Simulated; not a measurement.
# Zn4Sr2B4, revPBE: a self-consistent calculation at fixed positions

Program: an electronic-structure code (development build), plane waves with its own PAW datasets. The cell is a slab in vacuum. It was generated, and needn't be a real material.

## Input

Lengths are in Å, energies in eV and positions fractional. Keys for the starting density, mixing and convergence are left out.

```yaml
crystal:
  lattice:
    - [5.655632, 0.0, 0.0]
    - [-2.647335, 5.292798, 0.0]
    - [0.0, 0.0, 21.30032048]
  atoms:
    - { symbol: Zn, position: [0.140716, 0.07815, 0.58908625] }
    - { symbol: Zn, position: [0.603046, 0.558365, 0.47044139] }
    - { symbol: Zn, position: [0.106301, 0.574935, 0.60094497] }
    - { symbol: Zn, position: [0.070699, 0.517897, 0.46697336] }
    - { symbol: Sr, position: [0.054301, 0.035499, 0.39905503] }
    - { symbol: Sr, position: [0.645335, 0.093704, 0.52230525] }
    - { symbol: B, position: [0.396547, 0.700267, 0.40265163] }
    - { symbol: B, position: [0.724986, 0.401865, 0.40169231] }
    - { symbol: B, position: [0.251366, 0.374781, 0.53452495] }
    - { symbol: B, position: [0.971907, 0.773169, 0.52008499] }
kpoints:
  mp_grid: { grid: [4, 4, 1], shift: [0.5, 0.0, 0.0] }
magnetization:
  spin_polarized: false
scf:
  occupations: { method: fermi_dirac }
  lower_state_search: "off"
hamiltonian:
  pseudopotentials: { kind: paw }
  xc: revpbe
efield:
  axis: 3
  dipole_correction: true
  amplitude: 0.244
basis:
  ecutwfc: 420
```

## Result

- Free energy: -21007.3014 eV per cell, -2100.7301 eV per atom (its zero depends on the PAW datasets)
- Energy extrapolated to zero smearing: -21007.2058 eV per cell
- Valence electrons: 80
- k-points at the start of the run: 8
- Spin: not polarised

Electrons near each atom are the smooth valence density's integral over a sphere (radii in Å: Zn 1.40, Sr 1.40, B 1.15). The spheres may overlap, only waves up to 11 Å⁻¹ are summed, and the values aren't ionic charges.

| Atom | Electrons |
|---|---|
| Zn 1 | 11.37 |
| Zn 2 | 11.72 |
| Zn 3 | 11.06 |
| Zn 4 | 11.74 |
| Sr 5 | 7.98 |
| Sr 6 | 8.09 |
| B 7 | 2.25 |
| B 8 | 2.35 |
| B 9 | 2.67 |
| B 10 | 2.53 |

Long-wave Fourier components of the smooth valence density, as its integral over the cell times exp(-iG·r), in electrons:

| h k l | d, Å | Re | Im |
|---|---|---|---|
| 0 0 1 | 21.300 | -71.2 | 1.81 |
| 0 0 2 | 10.650 | 48.7 | -2.82 |
| 0 0 3 | 7.100 | -21.8 | 2.12 |
| 0 0 4 | 5.325 | -0.01 | 0.93 |
| 0 1 0 | 5.293 | -11.2 | 0.61 |
| 0 1 1 | 5.137 | 12.2 | 0.71 |
| 0 1 -1 | 5.137 | 10.3 | -1.86 |
| 1 0 0 | 5.058 | 18.1 | -10.3 |
| 1 0 1 | 4.921 | -7.40 | 12.5 |
| 1 0 -1 | 4.921 | -21.6 | 2.57 |
| 1 -1 0 | 4.917 | 0.41 | -0.50 |
| 1 -1 1 | 4.791 | 0.22 | -3.83 |
| 1 -1 -1 | 4.791 | -0.29 | 4.24 |
| 0 1 2 | 4.740 | -13.4 | -3.39 |

This state isn't known to be the ground state.
